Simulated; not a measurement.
# Eu2As2Ag2, PBE: a self-consistent calculation at fixed positions

Program: an electronic-structure code (development build), plane waves with its own PAW datasets. The cell is strained, with displaced atoms. It was generated, and needn't be a real material.

## Input

Lengths are in Å, energies in eV and positions fractional. Keys for the starting density, mixing and convergence are left out.

```yaml
crystal:
  lattice:
    - [2.382626, 3.893847, -0.047432]
    - [-2.288847, 3.839704, -0.007448]
    - [-0.071779, -0.05688, 8.010058]
  atoms:
    - { symbol: Eu, position: [0.982511, 0.006622, 0.990058] }
    - { symbol: Eu, position: [0.000421, 0.982766, 0.502637] }
    - { symbol: As, position: [0.318083, 0.339017, 0.248282] }
    - { symbol: As, position: [0.646056, 0.663285, 0.754179] }
    - { symbol: Ag, position: [0.344051, 0.327942, 0.743882] }
    - { symbol: Ag, position: [0.667868, 0.648987, 0.252832] }
kpoints:
  mp_grid: { grid: [5, 5, 3], shift: [0.5, 0.5, 0.5] }
magnetization:
  spin_polarized: true
scf:
  occupations: { method: fermi_dirac }
hamiltonian:
  pseudopotentials: { kind: paw }
  xc: pbe
basis:
  ecutwfc: 420
```

## Result

- Free energy: -42431.0082 eV per cell, -7071.8347 eV per atom (its zero depends on the PAW datasets)
- Energy extrapolated to zero smearing: -42430.9492 eV per cell
- Valence electrons: 102
- k-points at the start of the run: 38
- Spin: collinear
- Total spin moment of the cell: about 14.0 μB

Electrons near each atom are the smooth valence density's integral over a sphere (radii in Å: Eu 1.40, As 1.40, Ag 1.40). The spheres may overlap, only waves up to 11 Å⁻¹ are summed, and the values aren't ionic charges. The spin moments are the program's own, from other spheres that don't overlap.

| Atom | Electrons | Spin moment, μB |
|---|---|---|
| Eu 1 | 14.77 | 6.79 |
| Eu 2 | 14.77 | 6.80 |
| As 3 | 14.09 | -0.04 |
| As 4 | 14.15 | -0.04 |
| Ag 5 | 18.19 | 0.00 |
| Ag 6 | 18.16 | 0.00 |

Long-wave Fourier components of the smooth valence density, as its integral over the cell times exp(-iG·r), in electrons:

| h k l | d, Å | Re | Im |
|---|---|---|---|
| 0 0 1 | 8.009 | -0.51 | 1.19 |
| 1 0 0 | 4.040 | -3.94 | 0.50 |
| 0 0 2 | 4.004 | -29.5 | 0.85 |
| 0 1 0 | 3.956 | -4.49 | -0.26 |
| 1 1 0 | 3.866 | -0.27 | 0.44 |
| 1 0 -1 | 3.639 | -4.71 | 3.82 |
| 1 0 1 | 3.575 | 4.89 | -0.56 |
| 0 1 1 | 3.558 | 4.91 | 1.51 |
| 0 1 -1 | 3.537 | -4.46 | -3.97 |
| 1 1 -1 | 3.500 | 5.70 | -2.90 |
| 1 1 1 | 3.463 | -5.28 | 1.24 |
| 1 0 -2 | 2.876 | 43.2 | 0.68 |
| 0 1 2 | 2.825 | 39.5 | 2.31 |
| 1 0 2 | 2.813 | 38.7 | 2.50 |

This state isn't known to be the ground state.
